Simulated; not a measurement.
# Fe4Na4O6, r2SCAN: a self-consistent calculation at fixed positions

Program: an electronic-structure code (development build), plane waves with its own PAW datasets. The cell is a known structure type with other elements put in, then strained and with its atoms displaced. It was generated, and needn't be a real material.

## Input

Lengths are in Å, energies in eV and positions fractional. Keys for the starting density, mixing and convergence are left out.

```yaml
crystal:
  lattice:
    - [5.681932, -0.076216, -0.114525]
    - [-0.077945, 5.783224, 0.064646]
    - [-2.760983, 0.092348, 5.150748]
  atoms:
    - { symbol: Fe, position: [0.336282, 0.111842, 0.071876] }
    - { symbol: Fe, position: [0.661152, 0.622192, 0.423688] }
    - { symbol: Fe, position: [0.658204, 0.881083, 0.91881] }
    - { symbol: Fe, position: [0.346558, 0.374048, 0.573733] }
    - { symbol: Na, position: [0.159245, 0.852319, 0.414427] }
    - { symbol: Na, position: [0.851111, 0.351908, 0.096122] }
    - { symbol: Na, position: [0.85036, 0.165492, 0.598177] }
    - { symbol: Na, position: [0.150403, 0.652492, 0.918179] }
    - { symbol: O, position: [0.370456, 0.422136, 0.24921] }
    - { symbol: O, position: [0.628925, 0.922894, 0.264772] }
    - { symbol: O, position: [0.627553, 0.57921, 0.762464] }
    - { symbol: O, position: [0.378798, 0.076407, 0.760977] }
    - { symbol: O, position: [0.002751, 0.990102, 0.004644] }
    - { symbol: O, position: [0.002085, 0.501097, 0.502264] }
kpoints:
  mp_grid: { grid: [4, 3, 4], shift: [0.5, 0.0, 0.5] }
magnetization:
  spin_polarized: false
scf:
  occupations: { method: fermi_dirac }
  lower_state_search: "off"
hamiltonian:
  pseudopotentials: { kind: paw }
  xc: r2scan
total_charge: 1
basis:
  ecutwfc: 500
```

## Result

- Free energy: -27313.9182 eV per cell, -1950.9942 eV per atom (its zero depends on the PAW datasets)
- Energy extrapolated to zero smearing: -27313.7080 eV per cell
- Valence electrons: 135
- k-points at the start of the run: 24
- Spin: not polarised

Electrons near each atom are the smooth valence density's integral over a sphere (radii in Å: Fe 1.40, Na 1.40, O 0.95). The spheres may overlap, only waves up to 11 Å⁻¹ are summed, and the values aren't ionic charges.

| Atom | Electrons |
|---|---|
| Fe 1 | 16.27 |
| Fe 2 | 16.22 |
| Fe 3 | 16.31 |
| Fe 4 | 16.18 |
| Na 5 | 8.49 |
| Na 6 | 8.48 |
| Na 7 | 8.49 |
| Na 8 | 8.50 |
| O 9 | 5.68 |
| O 10 | 5.67 |
| O 11 | 5.68 |
| O 12 | 5.72 |
| O 13 | 5.72 |
| O 14 | 5.68 |

Long-wave Fourier components of the smooth valence density, as its integral over the cell times exp(-iG·r), in electrons:

| h k l | d, Å | Re | Im |
|---|---|---|---|
| 0 1 0 | 5.781 | 0.55 | 0.34 |
| 0 0 1 | 5.093 | 0.32 | 0.35 |
| 1 0 -1 | 4.970 | 1.58 | -0.09 |
| 1 0 0 | 4.953 | -16.2 | -0.22 |
| 0 1 1 | 3.863 | 29.5 | 1.69 |
| 1 -1 -1 | 3.834 | -6.92 | -0.41 |
| 1 -1 0 | 3.786 | 15.6 | -1.37 |
| 0 1 -1 | 3.781 | 28.0 | 0.30 |
| 1 1 0 | 3.737 | -17.2 | -1.66 |
| 1 1 -1 | 3.707 | -5.86 | 0.14 |
| 1 0 -2 | 2.920 | 25.4 | 0.06 |
| 1 0 1 | 2.909 | -0.12 | -1.53 |
| 0 2 0 | 2.890 | 12.5 | 1.29 |
| 2 0 -1 | 2.841 | -0.20 | -1.74 |

This state isn't known to be the ground state.
